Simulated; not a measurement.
# LiSn8Gd2, r2SCAN: a self-consistent calculation at fixed positions

Program: an electronic-structure code (development build), plane waves with its own PAW datasets. The cell is a crystal's, with a point defect. It was generated, and needn't be a real material.

## Input

Lengths are in Å, energies in eV and positions fractional. Keys for the starting density, mixing and convergence are left out.

```yaml
crystal:
  lattice:
    - [-0.057029, 6.54433, 0.200434]
    - [6.756229, -0.057029, 0.003908]
    - [3.34562, 3.039541, -6.525651]
  atoms:
    - { symbol: Li, position: [0.389133, 0.132355, 0.751296] }
    - { symbol: Sn, position: [0.886231, 0.657452, 0.10242] }
    - { symbol: Sn, position: [0.172655, 0.019754, 0.581508] }
    - { symbol: Sn, position: [0.53097, 0.22001, 0.098491] }
    - { symbol: Sn, position: [0.722998, 0.355771, 0.611557] }
    - { symbol: Sn, position: [0.113648, 0.322626, 0.904375] }
    - { symbol: Sn, position: [0.841258, 0.958135, 0.397816] }
    - { symbol: Sn, position: [0.472665, 0.756492, 0.918126] }
    - { symbol: Sn, position: [0.268331, 0.611564, 0.408963] }
    - { symbol: Gd, position: [0.89516, 0.620796, 0.756422] }
    - { symbol: Gd, position: [0.11058, 0.379947, 0.266447] }
kpoints:
  mp_grid: { grid: [3, 3, 3], shift: [0.5, 0.5, 0.0] }
magnetization:
  spin_polarized: false
scf:
  occupations: { method: fermi_dirac }
  lower_state_search: standard
hamiltonian:
  pseudopotentials: { kind: paw }
  xc: r2scan
basis:
  ecutwfc: 500
```

## Result

- Free energy: -67185.7801 eV per cell, -6107.7982 eV per atom (its zero depends on the PAW datasets)
- Energy extrapolated to zero smearing: -67185.6293 eV per cell
- Valence electrons: 151
- k-points at the start of the run: 14
- Spin: not polarised

Electrons near each atom are the smooth valence density's integral over a sphere (radii in Å: Li 1.40, Sn 1.40, Gd 1.40). The spheres may overlap, only waves up to 11 Å⁻¹ are summed, and the values aren't ionic charges.

| Atom | Electrons |
|---|---|
| Li 1 | 3.26 |
| Sn 2 | 12.29 |
| Sn 3 | 12.34 |
| Sn 4 | 12.13 |
| Sn 5 | 12.29 |
| Sn 6 | 12.34 |
| Sn 7 | 12.18 |
| Sn 8 | 12.22 |
| Sn 9 | 12.24 |
| Gd 10 | 16.31 |
| Gd 11 | 16.33 |

Long-wave Fourier components of the smooth valence density, as its integral over the cell times exp(-iG·r), in electrons:

| h k l | d, Å | Re | Im |
|---|---|---|---|
| 0 0 1 | 6.619 | -0.59 | 1.18 |
| 0 1 0 | 6.022 | -22.9 | -2.45 |
| 0 1 1 | 6.012 | -19.9 | 1.73 |
| 1 0 0 | 6.008 | 25.3 | -2.43 |
| 1 0 1 | 5.722 | -21.8 | 0.86 |
| 1 -1 0 | 4.738 | -5.19 | -2.62 |
| 1 1 1 | 4.657 | -2.71 | -2.52 |
| 1 -1 -1 | 3.933 | -26.0 | 1.33 |
| 1 1 0 | 3.892 | -22.4 | 1.95 |
| 1 -1 1 | 3.776 | 19.9 | -2.00 |
| 1 0 -1 | 3.765 | -3.33 | 4.91 |
| 1 1 2 | 3.730 | 24.6 | -7.43 |
| 0 1 -1 | 3.697 | -4.62 | 0.17 |
| 0 1 2 | 3.691 | 1.06 | 0.83 |

This state isn't known to be the ground state.
